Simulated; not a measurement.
# K2Al4S6, r2SCAN: a self-consistent calculation at fixed positions

Program: an electronic-structure code (development build), plane waves with its own PAW datasets. The cell is a known structure type with other elements put in, at an estimated volume. It was generated, and needn't be a real material.

## Input

Lengths are in Å, energies in eV and positions fractional. Keys for the starting density, mixing and convergence are left out.

```yaml
crystal:
  lattice:
    - [4.649355, 5.661536, 0.0]
    - [4.649355, -5.661536, 0.0]
    - [0.0, 0.0, -5.58087]
  atoms:
    - { symbol: K, position: [0.6699, 0.3301, 0.75] }
    - { symbol: K, position: [0.3301, 0.6699, 0.25] }
    - { symbol: Al, position: [0.8502, 0.8502, 0.0] }
    - { symbol: Al, position: [0.1498, 0.1498, 0.5] }
    - { symbol: Al, position: [0.1498, 0.1498, 0.0] }
    - { symbol: Al, position: [0.8502, 0.8502, 0.5] }
    - { symbol: S, position: [0.1191, 0.8809, 0.75] }
    - { symbol: S, position: [0.8809, 0.1191, 0.25] }
    - { symbol: S, position: [0.6033, 0.8315, 0.75] }
    - { symbol: S, position: [0.3967, 0.1685, 0.25] }
    - { symbol: S, position: [0.8315, 0.6033, 0.25] }
    - { symbol: S, position: [0.1685, 0.3967, 0.75] }
kpoints:
  mp_grid: { grid: [3, 3, 3], shift: [0.0, 0.0, 0.0] }
magnetization:
  spin_polarized: false
scf:
  occupations: { method: fermi_dirac }
  lower_state_search: "off"
hamiltonian:
  pseudopotentials: { kind: paw }
  xc: r2scan
basis:
  ecutwfc: 500
```

## Result

- Free energy: -10692.5984 eV per cell, -891.0499 eV per atom (its zero depends on the PAW datasets)
- Energy extrapolated to zero smearing: -10692.4864 eV per cell
- Valence electrons: 66
- k-points at the start of the run: 8
- Spin: not polarised

Electrons near each atom are the smooth valence density's integral over a sphere (radii in Å: K 1.40, Al 1.40, S 1.32). The spheres may overlap, only waves up to 11 Å⁻¹ are summed, and the values aren't ionic charges.

| Atom | Electrons |
|---|---|
| K 1 | 7.79 |
| K 2 | 7.79 |
| Al 3 | 2.44 |
| Al 4 | 2.44 |
| Al 5 | 2.44 |
| Al 6 | 2.44 |
| S 7 | 5.47 |
| S 8 | 5.47 |
| S 9 | 5.40 |
| S 10 | 5.40 |
| S 11 | 5.40 |
| S 12 | 5.40 |

Long-wave Fourier components of the smooth valence density, as its integral over the cell times exp(-iG·r), in electrons:

| h k l | d, Å | Re | Im |
|---|---|---|---|
| 0 1 0 | 7.186 | 2.01 | 0.00 |
| 1 0 0 | 7.186 | 2.01 | 0.00 |
| 1 -1 0 | 5.662 | 2.83 | 0.00 |
| 1 1 0 | 4.649 | 4.31 | 0.00 |
| 0 1 1 | 4.408 | 3.69 | 0.00 |
| 0 1 -1 | 4.408 | -3.69 | 0.00 |
| 1 0 1 | 4.408 | -3.69 | 0.00 |
| 1 0 -1 | 4.408 | 3.69 | 0.00 |
| 1 -1 1 | 3.974 | 2.48 | 0.00 |
| 1 -1 -1 | 3.974 | -2.48 | 0.00 |
| 0 2 0 | 3.593 | -8.33 | 0.00 |
| 2 0 0 | 3.593 | -8.33 | 0.00 |
| 1 -2 0 | 3.497 | 10.5 | 0.00 |
| 2 -1 0 | 3.497 | 10.5 | 0.00 |

This state isn't known to be the ground state.
